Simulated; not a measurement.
# Se2Ge4, PBE with spin-orbit coupling: a self-consistent calculation at fixed positions

Program: an electronic-structure code (development build), plane waves with its own PAW datasets. The cell is a known structure type with other elements put in, at an estimated volume. It was generated, and needn't be a real material.

## Input

Lengths are in Å, energies in eV and positions fractional. Keys for the starting density, mixing and convergence are left out.

```yaml
crystal:
  lattice:
    - [3.949048, 0.0, 0.0]
    - [1.974524, -7.764785, 0.0]
    - [0.0, 0.0, -3.912201]
  atoms:
    - { symbol: Se, position: [0.106, 0.788, 0.75] }
    - { symbol: Se, position: [0.894, 0.212, 0.25] }
    - { symbol: Ge, position: [0.75, 0.5, 0.75] }
    - { symbol: Ge, position: [0.25, 0.5, 0.25] }
    - { symbol: Ge, position: [0.441, 0.118, 0.75] }
    - { symbol: Ge, position: [0.559, 0.882, 0.25] }
kpoints:
  mp_grid: { grid: [5, 3, 5], shift: [0.5, 0.5, 0.5] }
magnetization:
  noncollinear: true
  spin_orbit: true
scf:
  occupations: { method: fermi_dirac, width: 0.1254 }
hamiltonian:
  pseudopotentials: { kind: paw_fr }
  xc: pbe
basis:
  ecutwfc: 420
```

## Result

- Free energy: -28117.3586 eV per cell, -4686.2264 eV per atom (its zero depends on the PAW datasets)
- Energy extrapolated to zero smearing: -28117.2889 eV per cell
- Valence electrons: 88
- k-points at the start of the run: 24
- Spin: spinor wavefunctions, with every site's spin moment under 0.01 μB

Electrons near each atom are the smooth valence density's integral over a sphere (radii in Å: Se 1.40, Ge 1.40). The spheres may overlap, only waves up to 11 Å⁻¹ are summed, and the values aren't ionic charges.

| Atom | Electrons |
|---|---|
| Se 1 | 14.91 |
| Se 2 | 14.91 |
| Ge 3 | 12.67 |
| Ge 4 | 12.67 |
| Ge 5 | 12.67 |
| Ge 6 | 12.67 |

Long-wave Fourier components of the smooth valence density, as its integral over the cell times exp(-iG·r), in electrons:

| h k l | d, Å | Re | Im |
|---|---|---|---|
| 0 1 0 | 7.765 | 0.21 | 0.00 |
| 0 2 0 | 3.882 | 1.62 | 0.00 |
| 1 0 0 | 3.827 | -0.68 | 0.00 |
| 1 1 0 | 3.827 | -0.68 | 0.00 |
| 0 1 1 | 3.494 | -9.04 | 0.00 |
| 0 1 -1 | 3.494 | 9.04 | 0.00 |
| 1 2 0 | 3.140 | -18.0 | 0.00 |
| 1 -1 0 | 3.140 | -18.0 | 0.00 |
| 0 2 1 | 2.756 | 8.69 | 0.00 |
| 0 2 -1 | 2.756 | -8.69 | 0.00 |
| 1 0 1 | 2.736 | 1.09 | 0.00 |
| 1 0 -1 | 2.736 | -1.09 | 0.00 |
| 1 1 1 | 2.736 | -1.09 | 0.00 |
| 1 1 -1 | 2.736 | 1.09 | 0.00 |

This state isn't known to be the ground state.
